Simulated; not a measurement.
# F4S2Yb3Zr2Ir6, PBE: a self-consistent calculation at fixed positions

Program: an electronic-structure code (development build), plane waves with its own PAW datasets. The cell is a stack of two films. It was generated, and needn't be a real material.

## Input

Lengths are in Å, energies in eV and positions fractional. Keys for the starting density, mixing and convergence are left out.

```yaml
crystal:
  lattice:
    - [3.947761, 0.006474, 0.004798]
    - [0.006474, 3.930195, 0.007077]
    - [0.021493, 0.031705, 17.735434]
  atoms:
    - { symbol: F, position: [0.985355, 0.586869, 0.342583] }
    - { symbol: F, position: [0.467393, 0.11276, 0.350095] }
    - { symbol: F, position: [0.991709, 0.590483, 0.179485] }
    - { symbol: F, position: [0.48235, 0.090838, 0.179008] }
    - { symbol: S, position: [0.981859, 0.115314, 0.058604] }
    - { symbol: S, position: [0.003611, 0.098701, 0.465336] }
    - { symbol: Yb, position: [0.973817, 0.094925, 0.261776] }
    - { symbol: Yb, position: [0.482144, 0.577999, 0.43025] }
    - { symbol: Yb, position: [0.4857, 0.608285, 0.08804] }
    - { symbol: Zr, position: [0.889314, 0.794373, 0.586731] }
    - { symbol: Zr, position: [0.897413, 0.805639, 0.81486] }
    - { symbol: Ir, position: [0.384594, 0.7845, 0.700909] }
    - { symbol: Ir, position: [0.405796, 0.783942, 0.932911] }
    - { symbol: Ir, position: [0.384398, 0.290715, 0.58831] }
    - { symbol: Ir, position: [0.362258, 0.287956, 0.813671] }
    - { symbol: Ir, position: [0.868413, 0.284985, 0.70275] }
    - { symbol: Ir, position: [0.879376, 0.286417, 0.930496] }
kpoints:
  mp_grid: { grid: [5, 5, 1], shift: [0.0, 0.5, 0.5] }
magnetization:
  spin_polarized: false
scf:
  occupations: { method: fermi_dirac }
  lower_state_search: "off"
hamiltonian:
  pseudopotentials: { kind: paw }
  xc: pbe
basis:
  ecutwfc: 420
```

## Result

- Free energy: -126420.4922 eV per cell, -7436.4995 eV per atom (its zero depends on the PAW datasets)
- Energy extrapolated to zero smearing: -126420.1915 eV per cell
- Valence electrons: 238
- k-points at the start of the run: 13
- Spin: not polarised

Electrons near each atom are the smooth valence density's integral over a sphere (radii in Å: F 0.96, S 1.32, Yb 1.40, Zr 1.40, Ir 1.40). The spheres may overlap, only waves up to 11 Å⁻¹ are summed, and the values aren't ionic charges.

| Atom | Electrons |
|---|---|
| F 1 | 6.72 |
| F 2 | 6.72 |
| F 3 | 6.71 |
| F 4 | 6.71 |
| S 5 | 5.43 |
| S 6 | 5.46 |
| Yb 7 | 21.93 |
| Yb 8 | 22.06 |
| Yb 9 | 22.01 |
| Zr 10 | 10.25 |
| Zr 11 | 10.35 |
| Ir 12 | 16.11 |
| Ir 13 | 15.89 |
| Ir 14 | 16.04 |
| Ir 15 | 16.08 |
| Ir 16 | 16.11 |
| Ir 17 | 15.95 |

Long-wave Fourier components of the smooth valence density, as its integral over the cell times exp(-iG·r), in electrons:

| h k l | d, Å | Re | Im |
|---|---|---|---|
| 0 0 1 | 17.735 | 2.16 | 13.5 |
| 0 0 2 | 8.868 | -13.8 | 2.65 |
| 0 0 3 | 5.912 | 6.13 | -2.73 |
| 0 0 4 | 4.434 | -13.7 | 12.7 |
| 1 0 0 | 3.948 | -18.4 | -6.92 |
| 0 1 0 | 3.930 | -11.8 | -4.51 |
| 1 0 1 | 3.855 | 5.90 | -4.67 |
| 1 0 -1 | 3.852 | -4.06 | 11.0 |
| 0 1 1 | 3.840 | 6.15 | 2.46 |
| 0 1 -1 | 3.834 | -2.54 | 8.00 |
| 1 0 2 | 3.610 | -33.1 | 3.11 |
| 1 0 -2 | 3.603 | -32.6 | -8.08 |
| 0 1 2 | 3.598 | -21.6 | 21.0 |
| 0 1 -2 | 3.588 | -31.4 | 16.8 |

This state isn't known to be the ground state.
